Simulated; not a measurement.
# Cl, a composed functional: a self-consistent calculation at fixed positions

Program: an electronic-structure code (development build), plane waves with its own PAW datasets. The cell is a known structure type with other elements put in, at an estimated volume. It was generated, and needn't be a real material.

## Input

Lengths are in Å, energies in eV and positions fractional. Keys for the starting density, mixing and convergence are left out.

```yaml
crystal:
  lattice:
    - [0.0, 2.451537, 2.451537]
    - [2.451537, 0.0, 2.451537]
    - [2.451537, 2.451537, 0.0]
  atoms:
    - { symbol: Cl, position: [0.0, 0.0, 0.0] }
kpoints:
  mp_grid: { grid: [6, 6, 6], shift: [0.0, 0.0, 0.0] }
magnetization:
  spin_polarized: false
scf:
  occupations: { method: cold, width: 0.0104 }
  lower_state_search: "off"
hamiltonian:
  pseudopotentials: { kind: paw }
  xc: { exchange: pbe, correlation: pbe }
basis:
  ecutwfc: 420
```

## Result

- Free energy: -1078.4363 eV per cell, -1078.4363 eV per atom (its zero depends on the PAW datasets)
- Energy extrapolated to zero smearing: -1078.4362 eV per cell
- Valence electrons: 7
- k-points at the start of the run: 16
- Spin: not polarised

Electrons near each atom are the smooth valence density's integral over a sphere (radii in Å: Cl 1.28). The spheres may overlap, only waves up to 11 Å⁻¹ are summed, and the values aren't ionic charges.

| Atom | Electrons |
|---|---|
| Cl 1 | 5.80 |

Long-wave Fourier components of the smooth valence density, as its integral over the cell times exp(-iG·r), in electrons:

| h k l | d, Å | Re | Im |
|---|---|---|---|
| 0 0 1 | 2.831 | 3.08 | 0.00 |
| 0 1 0 | 2.831 | 3.08 | 0.00 |
| 1 0 0 | 2.831 | 3.08 | 0.00 |
| 1 1 1 | 2.831 | 3.08 | 0.00 |
| 0 1 1 | 2.451 | 2.36 | 0.00 |
| 1 0 1 | 2.451 | 2.36 | 0.00 |
| 1 1 0 | 2.451 | 2.36 | 0.00 |
| 1 2 1 | 1.734 | 0.76 | 0.00 |
| 2 1 1 | 1.734 | 0.76 | 0.00 |
| 0 1 -1 | 1.734 | 0.76 | 0.00 |
| 1 0 -1 | 1.734 | 0.76 | 0.00 |
| 1 1 2 | 1.734 | 0.76 | 0.00 |
| 1 -1 0 | 1.734 | 0.76 | 0.00 |
| 0 1 2 | 1.478 | 0.23 | 0.00 |

This state isn't known to be the ground state.
